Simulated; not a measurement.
# Lu2Sn2In, a composed functional: a self-consistent calculation at fixed positions

Program: an electronic-structure code (development build), plane waves with its own PAW datasets. The cell is a known structure type with other elements put in, at an estimated volume. It was generated, and needn't be a real material.

## Input

Lengths are in Å, energies in eV and positions fractional. Keys for the starting density, mixing and convergence are left out.

```yaml
crystal:
  lattice:
    - [0.0, 0.0, 4.456094]
    - [4.686639, -3.153012, 2.228047]
    - [4.686639, 3.153012, -2.228047]
  atoms:
    - { symbol: Lu, position: [0.5, 0.71113, 0.71113] }
    - { symbol: Lu, position: [0.5, 0.28887, 0.28887] }
    - { symbol: Sn, position: [0.7893, 0.7107, 0.2893] }
    - { symbol: Sn, position: [0.2107, 0.2893, 0.7107] }
    - { symbol: In, position: [0.0, 0.0, 0.0] }
kpoints:
  mp_grid: { grid: [5, 4, 4], shift: [0.5, 0.0, 0.0] }
magnetization:
  spin_polarized: false
scf:
  occupations: { method: fermi_dirac, width: 0.0168 }
  lower_state_search: "off"
hamiltonian:
  pseudopotentials: { kind: paw }
  xc: { exchange: r2scan, correlation: pbe }
basis:
  ecutwfc: 500
```

## Result

- Free energy: -47172.8838 eV per cell, -9434.5768 eV per atom (its zero depends on the PAW datasets)
- Energy extrapolated to zero smearing: -47172.8827 eV per cell
- Valence electrons: 91
- k-points at the start of the run: 27
- Spin: not polarised

Electrons near each atom are the smooth valence density's integral over a sphere (radii in Å: Lu 1.40, Sn 1.40, In 1.40). The spheres may overlap, only waves up to 11 Å⁻¹ are summed, and the values aren't ionic charges.

| Atom | Electrons |
|---|---|
| Lu 1 | 22.70 |
| Lu 2 | 22.70 |
| Sn 3 | 12.45 |
| Sn 4 | 12.45 |
| In 5 | 11.50 |

Long-wave Fourier components of the smooth valence density, as its integral over the cell times exp(-iG·r), in electrons:

| h k l | d, Å | Re | Im |
|---|---|---|---|
| 0 0 1 | 5.232 | -5.41 | 0.00 |
| 0 1 0 | 5.232 | -5.41 | 0.00 |
| 0 1 1 | 4.687 | -4.88 | 0.00 |
| 1 0 -1 | 4.024 | -1.31 | 0.00 |
| 1 1 0 | 4.024 | -1.31 | 0.00 |
| 1 0 0 | 3.639 | -24.3 | 0.00 |
| 1 1 -1 | 3.639 | -24.3 | 0.00 |
| 0 1 -1 | 3.153 | 28.0 | 0.00 |
| 1 0 -2 | 2.874 | 40.5 | 0.00 |
| 1 -1 -1 | 2.874 | 40.5 | 0.00 |
| 1 1 1 | 2.874 | 40.5 | 0.00 |
| 1 2 0 | 2.874 | 40.5 | 0.00 |
| 0 1 2 | 2.800 | 25.2 | 0.00 |
| 0 2 1 | 2.800 | 25.2 | 0.00 |

This state isn't known to be the ground state.
